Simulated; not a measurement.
# NbN, PBE: a self-consistent calculation at fixed positions

Program: an electronic-structure code (development build), plane waves with its own PAW datasets. The cell matches entry 1537803 of the Crystallography Open Database, at 1.018 times its volume per atom.

## Input

Lengths are in Å, energies in eV and positions fractional. Keys for the starting density, mixing and convergence are left out.

```yaml
crystal:
  lattice:
    - [0.0, 2.200397, 2.200397]
    - [2.200397, 0.0, 2.200397]
    - [2.200397, 2.200397, 0.0]
  atoms:
    - { symbol: Nb, position: [0.5, 0.5, 0.5] }
    - { symbol: "N", position: [0.0, 0.0, 0.0] }
kpoints:
  mp_grid: { grid: [7, 7, 7], shift: [0.0, 0.0, 0.0] }
magnetization:
  spin_polarized: false
scf:
  occupations: { method: fermi_dirac }
  lower_state_search: "off"
hamiltonian:
  pseudopotentials: { kind: paw }
  xc: pbe
basis:
  ecutwfc: 420
```

## Result

- Free energy: -4938.2360 eV per cell, -2469.1180 eV per atom (its zero depends on the PAW datasets)
- Energy extrapolated to zero smearing: -4938.2203 eV per cell
- Valence electrons: 18
- k-points at the start of the run: 20
- Spin: not polarised

Electrons near each atom are the smooth valence density's integral over a sphere (radii in Å: Nb 1.40, N 1.02). The spheres may overlap, only waves up to 11 Å⁻¹ are summed, and the values aren't ionic charges.

| Atom | Electrons |
|---|---|
| Nb 1 | 11.75 |
| N 2 | 5.09 |

Long-wave Fourier components of the smooth valence density, as its integral over the cell times exp(-iG·r), in electrons:

| h k l | d, Å | Re | Im |
|---|---|---|---|
| 0 0 1 | 2.541 | -2.59 | 0.00 |
| 0 1 0 | 2.541 | -2.59 | 0.00 |
| 1 0 0 | 2.541 | -2.59 | 0.00 |
| 1 1 1 | 2.541 | -2.59 | 0.00 |
| 0 1 1 | 2.200 | 6.84 | 0.00 |
| 1 0 1 | 2.200 | 6.84 | 0.00 |
| 1 1 0 | 2.200 | 6.84 | 0.00 |
| 0 1 -1 | 1.556 | 3.18 | 0.00 |
| 1 0 -1 | 1.556 | 3.18 | 0.00 |
| 1 1 2 | 1.556 | 3.18 | 0.00 |
| 1 2 1 | 1.556 | 3.18 | 0.00 |
| 1 -1 0 | 1.556 | 3.18 | 0.00 |
| 2 1 1 | 1.556 | 3.18 | 0.00 |
| 0 1 2 | 1.327 | -0.43 | 0.00 |

This state isn't known to be the ground state.
